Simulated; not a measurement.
# BaSb2O6, PBE: a self-consistent calculation at fixed positions

Program: an electronic-structure code (development build), plane waves with its own PAW datasets. The cell is a slab in vacuum. It was generated, and needn't be a real material.

## Input

Lengths are in Å, energies in eV and positions fractional. Keys for the starting density, mixing and convergence are left out.

```yaml
crystal:
  lattice:
    - [5.527297, 0.0, 0.0]
    - [2.852249, -4.615102, 0.0]
    - [0.0, 0.0, 12.839481]
  atoms:
    - { symbol: Ba, position: [0.98762, 0.050291, 0.377212] }
    - { symbol: Sb, position: [0.328413, 0.355692, 0.152788] }
    - { symbol: Sb, position: [0.652727, 0.706949, 0.156254] }
    - { symbol: O, position: [0.617009, 0.391032, 0.072826] }
    - { symbol: O, position: [0.365769, 0.023448, 0.071094] }
    - { symbol: O, position: [0.012511, 0.612334, 0.064314] }
    - { symbol: O, position: [0.658792, 0.020079, 0.231826] }
    - { symbol: O, position: [0.402647, 0.624588, 0.228326] }
    - { symbol: O, position: [0.987841, 0.389481, 0.226087] }
kpoints:
  mp_grid: { grid: [4, 4, 1], shift: [0.0, 0.5, 0.0] }
magnetization:
  spin_polarized: false
scf:
  occupations: { method: fermi_dirac }
  lower_state_search: "off"
hamiltonian:
  pseudopotentials: { kind: paw }
  xc: pbe
basis:
  ecutwfc: 420
```

## Result

- Free energy: -22318.9106 eV per cell, -2479.8790 eV per atom (its zero depends on the PAW datasets)
- Energy extrapolated to zero smearing: -22318.8557 eV per cell
- Valence electrons: 76
- k-points at the start of the run: 8
- Spin: not polarised

Electrons near each atom are the smooth valence density's integral over a sphere (radii in Å: Ba 1.40, Sb 1.40, O 0.95). The spheres may overlap, only waves up to 11 Å⁻¹ are summed, and the values aren't ionic charges.

| Atom | Electrons |
|---|---|
| Ba 1 | 7.30 |
| Sb 2 | 13.97 |
| Sb 3 | 13.96 |
| O 4 | 5.63 |
| O 5 | 5.69 |
| O 6 | 5.66 |
| O 7 | 5.73 |
| O 8 | 5.81 |
| O 9 | 5.75 |

Long-wave Fourier components of the smooth valence density, as its integral over the cell times exp(-iG·r), in electrons:

| h k l | d, Å | Re | Im |
|---|---|---|---|
| 0 0 1 | 12.839 | 28.7 | -55.3 |
| 0 0 2 | 6.420 | -14.7 | -33.9 |
| 1 1 0 | 4.782 | -9.37 | 0.48 |
| 1 0 0 | 4.702 | -10.0 | 0.81 |
| 0 1 0 | 4.615 | -9.88 | -0.90 |
| 1 1 1 | 4.481 | -12.6 | 9.40 |
| 1 1 -1 | 4.481 | -13.3 | -5.30 |
| 1 0 1 | 4.415 | -11.1 | 7.19 |
| 1 0 -1 | 4.415 | -13.9 | -10.2 |
| 0 1 1 | 4.343 | -12.7 | 9.40 |
| 0 1 -1 | 4.343 | -12.1 | -6.38 |
| 0 0 3 | 4.280 | -19.3 | -9.48 |
| 1 1 2 | 3.835 | 5.34 | 16.3 |
| 1 1 -2 | 3.835 | 0.79 | -16.7 |

This state isn't known to be the ground state.
